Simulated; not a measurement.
# Rh4Ge4, PBE: a self-consistent calculation at fixed positions

Program: an electronic-structure code (development build), plane waves with its own PAW datasets. The cell matches entry 9008941 of the Crystallography Open Database, at 0.978 times its volume per atom.

## Input

Lengths are in Å, energies in eV and positions fractional. Keys for the starting density, mixing and convergence are left out.

```yaml
crystal:
  lattice:
    - [6.43291, 0.0, 0.0]
    - [0.0, 5.658578, 0.0]
    - [0.0, 0.0, 3.226382]
  atoms:
    - { symbol: Rh, position: [0.202, 0.007, 0.25] }
    - { symbol: Rh, position: [0.798, 0.993, 0.75] }
    - { symbol: Rh, position: [0.702, 0.493, 0.75] }
    - { symbol: Rh, position: [0.298, 0.507, 0.25] }
    - { symbol: Ge, position: [0.564, 0.191, 0.25] }
    - { symbol: Ge, position: [0.436, 0.809, 0.75] }
    - { symbol: Ge, position: [0.064, 0.309, 0.75] }
    - { symbol: Ge, position: [0.936, 0.691, 0.25] }
kpoints:
  mp_grid: { grid: [3, 3, 6], shift: [0.0, 0.5, 0.0] }
magnetization:
  spin_polarized: false
scf:
  occupations: { method: fermi_dirac, width: 0.0791 }
  lower_state_search: "off"
hamiltonian:
  pseudopotentials: { kind: paw }
  xc: pbe
basis:
  ecutwfc: 420
```

## Result

- Free energy: -42795.6404 eV per cell, -5349.4550 eV per atom (its zero depends on the PAW datasets)
- Energy extrapolated to zero smearing: -42795.5903 eV per cell
- Valence electrons: 124
- k-points at the start of the run: 16
- Spin: not polarised

Electrons near each atom are the smooth valence density's integral over a sphere (radii in Å: Rh 1.40, Ge 1.40). The spheres may overlap, only waves up to 11 Å⁻¹ are summed, and the values aren't ionic charges.

| Atom | Electrons |
|---|---|
| Rh 1 | 16.58 |
| Rh 2 | 16.58 |
| Rh 3 | 16.58 |
| Rh 4 | 16.58 |
| Ge 5 | 13.37 |
| Ge 6 | 13.37 |
| Ge 7 | 13.37 |
| Ge 8 | 13.37 |

Long-wave Fourier components of the smooth valence density, as its integral over the cell times exp(-iG·r), in electrons:

| h k l | d, Å | Re | Im |
|---|---|---|---|
| 1 1 0 | 4.249 | 0.73 | 0.00 |
| 1 -1 0 | 4.249 | 0.73 | 0.00 |
| 2 0 0 | 3.216 | -9.61 | 0.00 |
| 1 0 1 | 2.884 | -24.8 | 0.00 |
| 1 0 -1 | 2.884 | 24.8 | 0.00 |
| 0 2 0 | 2.829 | 13.1 | 0.00 |
| 2 1 0 | 2.796 | -25.7 | 0.00 |
| 2 -1 0 | 2.796 | 25.7 | 0.00 |
| 1 2 0 | 2.590 | 6.19 | 0.00 |
| 1 -2 0 | 2.590 | -6.19 | 0.00 |
| 1 1 1 | 2.570 | 29.6 | 0.00 |
| 1 1 -1 | 2.570 | -29.6 | 0.00 |
| 1 -1 1 | 2.570 | -29.6 | 0.00 |
| 1 -1 -1 | 2.570 | 29.6 | 0.00 |

This state isn't known to be the ground state.
